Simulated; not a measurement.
# Hf4O8, PBE: a self-consistent calculation at fixed positions

Program: an electronic-structure code (development build), plane waves with its own PAW datasets. The cell is strained, with displaced atoms. It was generated, and needn't be a real material.

## Input

Lengths are in Å, energies in eV and positions fractional. Keys for the starting density, mixing and convergence are left out.

```yaml
crystal:
  lattice:
    - [5.221697, -0.025639, -0.043004]
    - [-0.025814, 5.223283, -0.041055]
    - [-0.886462, -0.037643, 5.382244]
  atoms:
    - { symbol: Hf, position: [0.259501, 0.039279, 0.207377] }
    - { symbol: Hf, position: [0.719251, 0.560205, 0.298813] }
    - { symbol: Hf, position: [0.709301, 0.934015, 0.811557] }
    - { symbol: Hf, position: [0.284652, 0.460283, 0.71276] }
    - { symbol: O, position: [0.066977, 0.323507, 0.362009] }
    - { symbol: O, position: [0.941595, 0.829377, 0.178654] }
    - { symbol: O, position: [0.946677, 0.681192, 0.658709] }
    - { symbol: O, position: [0.053542, 0.154035, 0.853838] }
    - { symbol: O, position: [0.452227, 0.73282, 0.474284] }
    - { symbol: O, position: [0.529415, 0.253427, 0.981564] }
    - { symbol: O, position: [0.553061, 0.278388, 0.516606] }
    - { symbol: O, position: [0.456499, 0.764962, 0.976926] }
kpoints:
  mp_grid: { grid: [4, 4, 4], shift: [0.5, 0.5, 0.0] }
magnetization:
  spin_polarized: false
scf:
  occupations: { method: fermi_dirac, width: 0.1153 }
  lower_state_search: "off"
hamiltonian:
  pseudopotentials: { kind: paw }
  xc: pbe
basis:
  ecutwfc: 420
```

## Result

- Free energy: -67444.9450 eV per cell, -5620.4121 eV per atom (its zero depends on the PAW datasets)
- Energy extrapolated to zero smearing: -67444.9450 eV per cell
- Valence electrons: 152
- k-points at the start of the run: 32
- Spin: not polarised

Electrons near each atom are the smooth valence density's integral over a sphere (radii in Å: Hf 1.40, O 0.95). The spheres may overlap, only waves up to 11 Å⁻¹ are summed, and the values aren't ionic charges.

| Atom | Electrons |
|---|---|
| Hf 1 | 24.22 |
| Hf 2 | 24.23 |
| Hf 3 | 24.32 |
| Hf 4 | 24.22 |
| O 5 | 5.76 |
| O 6 | 5.85 |
| O 7 | 5.77 |
| O 8 | 5.75 |
| O 9 | 5.80 |
| O 10 | 5.76 |
| O 11 | 5.73 |
| O 12 | 5.86 |

Long-wave Fourier components of the smooth valence density, as its integral over the cell times exp(-iG·r), in electrons:

| h k l | d, Å | Re | Im |
|---|---|---|---|
| 0 0 1 | 5.374 | 1.52 | 0.62 |
| 0 1 0 | 5.223 | -0.48 | 6.46 |
| 1 0 0 | 5.145 | -16.3 | -1.14 |
| 1 0 -1 | 4.081 | -1.13 | 5.31 |
| 0 1 -1 | 3.775 | 28.2 | 3.13 |
| 0 1 1 | 3.716 | 29.7 | -2.29 |
| 1 -1 0 | 3.688 | 28.8 | 0.51 |
| 1 1 0 | 3.643 | -20.9 | -2.64 |
| 1 0 1 | 3.435 | -0.76 | -4.54 |
| 1 1 -1 | 3.219 | 60.7 | 3.30 |
| 1 -1 -1 | 3.212 | 60.6 | 5.24 |
| 1 -1 1 | 2.894 | -55.7 | -0.17 |
| 1 1 1 | 2.846 | -59.5 | -0.39 |
| 0 0 2 | 2.687 | -42.8 | 8.81 |

This state isn't known to be the ground state.
